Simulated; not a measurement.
# CH3, r2SCAN: a self-consistent calculation at fixed positions

Program: an electronic-structure code (development build), plane waves with its own PAW datasets. The system is an isolated atom, molecule or cluster in a periodic box.

## Input

Lengths are in Å, energies in eV and positions fractional. Keys for the starting density, mixing and convergence are left out.

```yaml
crystal:
  lattice:
    - [10.663269, 0.0, 0.0]
    - [0.0, 9.121802, 0.0]
    - [0.0, 0.0, 10.3147]
  atoms:
    - { symbol: C, position: [0.512959048, 0.468955625, 0.526523792], spin: 1.0 }
    - { symbol: H, position: [0.582530777, 0.53260649, 0.57478926] }
    - { symbol: H, position: [0.417469223, 0.520020532, 0.546393638] }
    - { symbol: H, position: [0.524702437, 0.46739351, 0.42521074] }
kpoints:
  mp_grid: { grid: [1, 1, 1], shift: [0.0, 0.0, 0.0] }
magnetization:
  spin_polarized: true
scf:
  occupations: { method: gaussian, width: 0.1776 }
hamiltonian:
  pseudopotentials: { kind: paw }
  xc: r2scan
basis:
  ecutwfc: 500
```

## Result

- Free energy: -298.0181 eV per cell, -74.5045 eV per atom (its zero depends on the PAW datasets)
- Energy extrapolated to zero smearing: -298.0181 eV per cell
- Valence electrons: 7
- k-points at the start of the run: 1
- Spin: collinear
- Total spin moment of the cell: about 1.0 μB

Electrons near each atom are the smooth valence density's integral over a sphere (radii in Å: C 1.06, H 0.66). The spheres may overlap, only waves up to 11 Å⁻¹ are summed, and the values aren't ionic charges. The spin moments are the program's own, from other spheres that don't overlap.

| Atom | Electrons | Spin moment, μB |
|---|---|---|
| C 1 | 4.20 | 0.17 |
| H 2 | 0.90 | 0.00 |
| H 3 | 0.82 | 0.00 |
| H 4 | 0.92 | 0.00 |

Long-wave Fourier components of the smooth valence density, as its integral over the cell times exp(-iG·r), in electrons:

| h k l | d, Å | Re | Im |
|---|---|---|---|
| 1 0 0 | 10.663 | -6.46 | 0.46 |
| 0 0 1 | 10.315 | -6.41 | 0.93 |
| 0 1 0 | 9.122 | -6.48 | -0.68 |
| 1 0 1 | 7.414 | 5.86 | -1.21 |
| 1 0 -1 | 7.414 | 5.98 | 0.42 |
| 1 1 0 | 6.932 | 6.04 | 0.25 |
| 1 -1 0 | 6.932 | 5.93 | -1.08 |
| 0 1 1 | 6.833 | 5.89 | -0.23 |
| 0 1 -1 | 6.833 | 6.00 | 1.49 |
| 1 1 1 | 5.753 | -5.45 | 0.47 |
| 1 1 -1 | 5.753 | -5.64 | -0.99 |
| 1 -1 1 | 5.753 | -5.43 | 1.76 |
| 1 -1 -1 | 5.753 | -5.45 | 0.21 |
| 2 0 0 | 5.332 | 5.07 | -0.80 |

This state isn't known to be the ground state.
